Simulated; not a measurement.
# SmH2C3O3, a composed functional: a self-consistent calculation at fixed positions

Program: an electronic-structure code (development build), plane waves with its own PAW datasets. The system is an isolated atom, molecule or cluster in a periodic box.

## Input

Lengths are in Å, energies in eV and positions fractional. Keys for the starting density, mixing and convergence are left out.

```yaml
crystal:
  lattice:
    - [19.172992, 0.0, 0.0]
    - [0.0, 19.172992, 0.0]
    - [0.0, 0.0, 19.172992]
  atoms:
    - { symbol: Sm, position: [0.5, 0.5, 0.5] }
    - { symbol: H, position: [0.612395053, 0.5, 0.5] }
    - { symbol: H, position: [0.443802473, 0.597336972, 0.5] }
    - { symbol: C, position: [0.42822115, 0.375675385, 0.5] }
    - { symbol: O, position: [0.398231048, 0.323731005, 0.5] }
    - { symbol: C, position: [0.5, 0.5, 0.6435577] }
    - { symbol: O, position: [0.5, 0.5, 0.703537904] }
    - { symbol: C, position: [0.5, 0.5, 0.3564423] }
    - { symbol: O, position: [0.5, 0.5, 0.296462096] }
kpoints:
  mp_grid: { grid: [1, 1, 1], shift: [0.0, 0.0, 0.0] }
magnetization:
  spin_polarized: false
scf:
  occupations: { method: fermi_dirac }
  lower_state_search: "off"
hamiltonian:
  pseudopotentials: { kind: paw }
  xc: { exchange: { slater: 0.15, pbe: 0.85 }, correlation: pbe }
basis:
  ecutwfc: 420
```

## Result

- Free energy: -10664.5826 eV per cell, -1184.9536 eV per atom (its zero depends on the PAW datasets)
- Energy extrapolated to zero smearing: -10664.1176 eV per cell
- Valence electrons: 48
- k-points at the start of the run: 1
- Spin: not polarised

Electrons near each atom are the smooth valence density's integral over a sphere (radii in Å: Sm 1.40, H 0.66, C 1.06, O 0.95). The spheres may overlap, only waves up to 11 Å⁻¹ are summed, and the values aren't ionic charges.

| Atom | Electrons |
|---|---|
| Sm 1 | 13.64 |
| H 2 | 0.61 |
| H 3 | 0.61 |
| C 4 | 4.69 |
| O 5 | 5.95 |
| C 6 | 4.68 |
| O 7 | 5.94 |
| C 8 | 4.68 |
| O 9 | 5.94 |

Long-wave Fourier components of the smooth valence density, as its integral over the cell times exp(-iG·r), in electrons:

| h k l | d, Å | Re | Im |
|---|---|---|---|
| 0 0 1 | 19.173 | -35.9 | 0.00 |
| 0 1 0 | 19.173 | -42.7 | -7.34 |
| 1 0 0 | 19.173 | -45.4 | -4.88 |
| 0 1 1 | 13.557 | 30.7 | 7.26 |
| 0 1 -1 | 13.557 | 30.7 | 7.26 |
| 1 0 1 | 13.557 | 33.4 | 4.82 |
| 1 0 -1 | 13.557 | 33.4 | 4.82 |
| 1 1 0 | 13.557 | 36.8 | 8.28 |
| 1 -1 0 | 13.557 | 45.0 | -3.71 |
| 1 1 1 | 11.069 | -25.1 | -8.18 |
| 1 1 -1 | 11.069 | -25.1 | -8.18 |
| 1 -1 1 | 11.069 | -33.2 | 3.67 |
| 1 -1 -1 | 11.069 | -33.2 | 3.67 |
| 0 0 2 | 9.586 | 15.1 | 0.00 |

This state isn't known to be the ground state.
